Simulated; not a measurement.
# Sn4Cu4La2, PBE with spin-orbit coupling: a self-consistent calculation at fixed positions

Program: an electronic-structure code (development build), plane waves with its own PAW datasets. The cell is strained, with displaced atoms. It was generated, and needn't be a real material.

## Input

Lengths are in Å, energies in eV and positions fractional. Keys for the starting density, mixing and convergence are left out.

```yaml
crystal:
  lattice:
    - [4.398704, 0.009065, -0.013609]
    - [0.009065, 4.408332, -0.0133]
    - [-0.032039, -0.03131, 10.374818]
  atoms:
    - { symbol: Sn, position: [0.01404, 0.494849, 0.863731] }
    - { symbol: Sn, position: [0.500906, 0.988293, 0.114224] }
    - { symbol: Cu, position: [0.979717, 0.491818, 0.637191] }
    - { symbol: Cu, position: [0.482117, 0.962874, 0.35602] }
    - { symbol: La, position: [0.036047, 0.474531, 0.231083] }
    - { symbol: La, position: [0.508395, 0.019501, 0.784448] }
    - { symbol: Sn, position: [0.957109, 0.003672, 0.494535] }
    - { symbol: Sn, position: [0.504096, 0.466544, 0.521544] }
    - { symbol: Cu, position: [0.946714, 0.950305, 0.985311] }
    - { symbol: Cu, position: [0.511379, 0.483017, 0.986166] }
kpoints:
  mp_grid: { grid: [4, 4, 2], shift: [0.5, 0.5, 0.0] }
magnetization:
  noncollinear: true
  spin_orbit: true
scf:
  occupations: { method: fermi_dirac }
hamiltonian:
  pseudopotentials: { kind: paw_fr }
  xc: pbe
basis:
  ecutwfc: 420
```

## Result

- Free energy: -63121.3964 eV per cell, -6312.1396 eV per atom (its zero depends on the PAW datasets)
- Energy extrapolated to zero smearing: -63121.3269 eV per cell
- Valence electrons: 154
- k-points at the start of the run: 16
- Spin: spinor wavefunctions, with every site's spin moment under 0.01 μB

Electrons near each atom are the smooth valence density's integral over a sphere (radii in Å: Sn 1.40, Cu 1.40, La 1.40). The spheres may overlap, only waves up to 11 Å⁻¹ are summed, and the values aren't ionic charges.

| Atom | Electrons |
|---|---|
| Sn 1 | 12.68 |
| Sn 2 | 12.58 |
| Cu 3 | 18.95 |
| Cu 4 | 18.69 |
| La 5 | 8.18 |
| La 6 | 8.30 |
| Sn 7 | 12.41 |
| Sn 8 | 12.44 |
| Cu 9 | 18.87 |
| Cu 10 | 18.81 |

Long-wave Fourier components of the smooth valence density, as its integral over the cell times exp(-iG·r), in electrons:

| h k l | d, Å | Re | Im |
|---|---|---|---|
| 0 0 1 | 10.374 | 9.05 | 5.30 |
| 0 0 2 | 5.187 | 35.2 | 5.03 |
| 0 1 0 | 4.408 | -0.84 | 2.45 |
| 1 0 0 | 4.399 | -1.55 | 7.97 |
| 0 1 -1 | 4.066 | -2.72 | 32.9 |
| 1 0 -1 | 4.059 | 1.76 | -23.2 |
| 0 1 1 | 4.048 | 5.46 | -25.2 |
| 1 0 1 | 4.041 | -7.26 | 28.6 |
| 0 0 3 | 3.458 | 22.0 | 10.6 |
| 0 1 -2 | 3.369 | 5.63 | -16.2 |
| 1 0 -2 | 3.365 | -5.06 | 21.8 |
| 0 1 2 | 3.349 | -2.91 | 19.6 |
| 1 0 2 | 3.345 | 0.63 | -2.53 |
| 1 1 0 | 3.120 | -10.5 | 6.38 |

This state isn't known to be the ground state.
